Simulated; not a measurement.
# Pt5Eu, PBE: a self-consistent calculation at fixed positions

Program: an electronic-structure code (development build), plane waves with its own PAW datasets. The cell is a known structure type with other elements put in, then strained and with its atoms displaced. It was generated, and needn't be a real material.

## Input

Lengths are in Å, energies in eV and positions fractional. Keys for the starting density, mixing and convergence are left out.

```yaml
crystal:
  lattice:
    - [2.62207, 4.480494, 0.009709]
    - [-2.560544, 4.444972, 0.017739]
    - [-0.006463, 0.012755, 4.291661]
  atoms:
    - { symbol: Pt, position: [0.466112, 0.485569, 0.469637] }
    - { symbol: Pt, position: [0.530483, 0.985336, 0.540398] }
    - { symbol: Pt, position: [0.97728, 0.581952, 0.484572] }
    - { symbol: Eu, position: [0.027023, 0.022122, 0.027786] }
    - { symbol: Pt, position: [0.397363, 0.27315, 0.989173] }
    - { symbol: Pt, position: [0.683221, 0.633715, 0.019018] }
kpoints:
  mp_grid: { grid: [4, 4, 4], shift: [0.0, 0.0, 0.0] }
magnetization:
  spin_polarized: false
scf:
  occupations: { method: fermi_dirac }
  lower_state_search: "off"
hamiltonian:
  pseudopotentials: { kind: paw }
  xc: pbe
basis:
  ecutwfc: 420
```

## Result

- Free energy: -71374.1879 eV per cell, -11895.6980 eV per atom (its zero depends on the PAW datasets)
- Energy extrapolated to zero smearing: -71373.7230 eV per cell
- Valence electrons: 107
- k-points at the start of the run: 36
- Spin: not polarised

Electrons near each atom are the smooth valence density's integral over a sphere (radii in Å: Pt 1.40, Eu 1.40). The spheres may overlap, only waves up to 11 Å⁻¹ are summed, and the values aren't ionic charges.

| Atom | Electrons |
|---|---|
| Pt 1 | 17.60 |
| Pt 2 | 17.79 |
| Pt 3 | 17.66 |
| Eu 4 | 14.88 |
| Pt 5 | 17.52 |
| Pt 6 | 17.40 |

Long-wave Fourier components of the smooth valence density, as its integral over the cell times exp(-iG·r), in electrons:

| h k l | d, Å | Re | Im |
|---|---|---|---|
| 1 0 0 | 4.508 | -18.3 | 4.00 |
| 1 1 0 | 4.462 | -14.2 | 6.40 |
| 0 1 0 | 4.455 | -11.3 | 1.76 |
| 0 0 1 | 4.292 | -0.87 | -3.39 |
| 1 0 1 | 3.109 | 7.04 | -3.05 |
| 1 0 -1 | 3.108 | 5.91 | 4.02 |
| 1 1 1 | 3.103 | 8.39 | -17.0 |
| 0 1 1 | 3.100 | 12.0 | -4.71 |
| 1 1 -1 | 3.084 | 11.6 | -6.41 |
| 0 1 -1 | 3.082 | 8.79 | -14.5 |
| 2 1 0 | 2.595 | 16.7 | -12.8 |
| 1 -1 0 | 2.591 | 16.5 | -11.6 |
| 1 2 0 | 2.565 | 12.7 | -8.09 |
| 2 0 0 | 2.254 | 25.1 | 1.88 |

This state isn't known to be the ground state.
